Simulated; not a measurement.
# Sb, r2SCAN: a self-consistent calculation at fixed positions

Program: an electronic-structure code (development build), plane waves with its own PAW datasets. The system is an isolated atom, molecule or cluster in a periodic box.

## Input

Lengths are in Å, energies in eV and positions fractional. Keys for the starting density, mixing and convergence are left out.

```yaml
crystal:
  lattice:
    - [10.153234, 0.0, 0.0]
    - [0.0, 10.153234, 0.0]
    - [0.0, 0.0, 10.153234]
  atoms:
    - { symbol: Sb, position: [0.5, 0.5, 0.5], spin: 3.0 }
kpoints:
  mp_grid: { grid: [1, 1, 1], shift: [0.0, 0.0, 0.0] }
magnetization:
  spin_polarized: true
scf:
  occupations: { method: fermi_dirac }
hamiltonian:
  pseudopotentials: { kind: paw }
  xc: r2scan
basis:
  ecutwfc: 500
```

## Result

- Free energy: -6496.5780 eV per cell, -6496.5780 eV per atom (its zero depends on the PAW datasets)
- Energy extrapolated to zero smearing: -6496.5780 eV per cell
- Valence electrons: 15
- k-points at the start of the run: 1
- Spin: collinear
- Total spin moment of the cell: about 3.0 μB

Electrons near each atom are the smooth valence density's integral over a sphere (radii in Å: Sb 1.40). The spheres may overlap, only waves up to 11 Å⁻¹ are summed, and the values aren't ionic charges. The spin moments are the program's own, from other spheres that don't overlap.

| Atom | Electrons | Spin moment, μB |
|---|---|---|
| Sb 1 | 12.82 | 3.00 |

Long-wave Fourier components of the smooth valence density, as its integral over the cell times exp(-iG·r), in electrons:

| h k l | d, Å | Re | Im |
|---|---|---|---|
| 0 0 1 | 10.153 | -14.1 | 0.00 |
| 0 1 0 | 10.153 | -14.1 | 0.00 |
| 1 0 0 | 10.153 | -14.1 | 0.00 |
| 0 1 1 | 7.179 | 13.4 | 0.00 |
| 0 1 -1 | 7.179 | 13.4 | 0.00 |
| 1 0 1 | 7.179 | 13.4 | 0.00 |
| 1 0 -1 | 7.179 | 13.4 | 0.00 |
| 1 1 0 | 7.179 | 13.4 | 0.00 |
| 1 -1 0 | 7.179 | 13.4 | 0.00 |
| 1 1 1 | 5.862 | -12.7 | 0.00 |
| 1 1 -1 | 5.862 | -12.7 | 0.00 |
| 1 -1 1 | 5.862 | -12.7 | 0.00 |
| 1 -1 -1 | 5.862 | -12.7 | 0.00 |
| 0 0 2 | 5.077 | 12.0 | 0.00 |

This state isn't known to be the ground state.
